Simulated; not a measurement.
# Cr4S6, revPBE +U: a self-consistent calculation at fixed positions

Program: an electronic-structure code (development build), plane waves with its own PAW datasets. The cell is strained, with displaced atoms. It was generated, and needn't be a real material.

## Input

Lengths are in Å, energies in eV and positions fractional. Keys for the starting density, mixing and convergence are left out.

```yaml
crystal:
  lattice:
    - [2.98329, -5.187929, -0.000537]
    - [-2.985656, 1.728522, 5.589138]
    - [-3.049992, -5.22644, -0.021729]
  symmetry: { detect: false, time_reversal: true }
  atoms:
    - { symbol: Cr, position: [0.989982, 0.518536, 0.473969], spin: 3.0 }
    - { symbol: Cr, position: [0.93597, 0.031539, 0.050338], spin: 3.0 }
    - { symbol: Cr, position: [0.644991, 0.977129, 0.716503], spin: 3.0 }
    - { symbol: Cr, position: [0.349769, 0.988709, 0.346539], spin: 3.0 }
    - { symbol: S, position: [0.865027, 0.800949, 0.371068] }
    - { symbol: S, position: [0.115133, 0.732125, 0.813101] }
    - { symbol: S, position: [0.529024, 0.811125, 0.081394] }
    - { symbol: S, position: [0.14364, 0.21282, 0.60912] }
    - { symbol: S, position: [0.899514, 0.326713, 0.202439] }
    - { symbol: S, position: [0.538111, 0.22393, 0.90544] }
kpoints:
  mp_grid: { grid: [4, 3, 4], shift: [0.0, 0.5, 0.5] }
magnetization:
  spin_polarized: true
scf:
  occupations: { method: fermi_dirac }
  lower_state_search: standard
hamiltonian:
  pseudopotentials: { kind: paw }
  xc: revpbe
  hubbard:
    projectors: all-electron-ortho-atomic
    sites: [{ species: Cr, l: d, u_eff: 2.22 }]
    double_counting: amf
basis:
  ecutwfc: 420
```

## Result

- Free energy: -18956.1981 eV per cell, -1895.6198 eV per atom (its zero depends on the PAW datasets)
- Energy extrapolated to zero smearing: -18956.1816 eV per cell
- Valence electrons: 92
- k-points at the start of the run: 24
- Spin: collinear
- Total spin moment of the cell: about 0.0 μB

Electrons near each atom are the smooth valence density's integral over a sphere (radii in Å: Cr 1.40, S 1.32). The spheres may overlap, only waves up to 11 Å⁻¹ are summed, and the values aren't ionic charges. The spin moments are the program's own, from other spheres that don't overlap.

| Atom | Electrons | Spin moment, μB |
|---|---|---|
| Cr 1 | 13.26 | 2.17 |
| Cr 2 | 13.88 | 1.82 |
| Cr 3 | 13.82 | -2.01 |
| Cr 4 | 13.51 | -1.94 |
| S 5 | 5.49 | 0.02 |
| S 6 | 5.23 | -0.02 |
| S 7 | 5.93 | -0.01 |
| S 8 | 5.41 | -0.02 |
| S 9 | 5.49 | 0.05 |
| S 10 | 5.49 | -0.02 |

Long-wave Fourier components of the smooth valence density, as the integral over the cell of the density times exp(-iG·r), in electrons:

| h k l | d, Å | Re | Im |
|---|---|---|---|
| 0 1 0 | 5.596 | 26.5 | 1.70 |
| 0 0 1 | 5.022 | -5.48 | -3.92 |
| 1 0 1 | 4.967 | -10.7 | 1.10 |
| 1 -1 0 | 4.954 | -17.0 | 5.14 |
| 0 1 1 | 4.434 | 13.2 | -2.60 |
| 1 -1 1 | 4.433 | 6.29 | 9.82 |
| 1 0 0 | 4.423 | 11.7 | 6.21 |
| 0 1 -1 | 3.291 | 10.4 | -3.64 |
| 1 1 1 | 3.261 | 7.65 | 3.04 |
| 1 -2 0 | 3.257 | 8.21 | 11.5 |
| 1 0 2 | 3.026 | 27.8 | -5.38 |
| 1 -1 -1 | 3.016 | 23.0 | 9.50 |
| 2 -1 1 | 2.992 | 28.6 | 4.71 |
| 1 -2 1 | 2.827 | -11.8 | 2.73 |

This state isn't known to be the ground state.
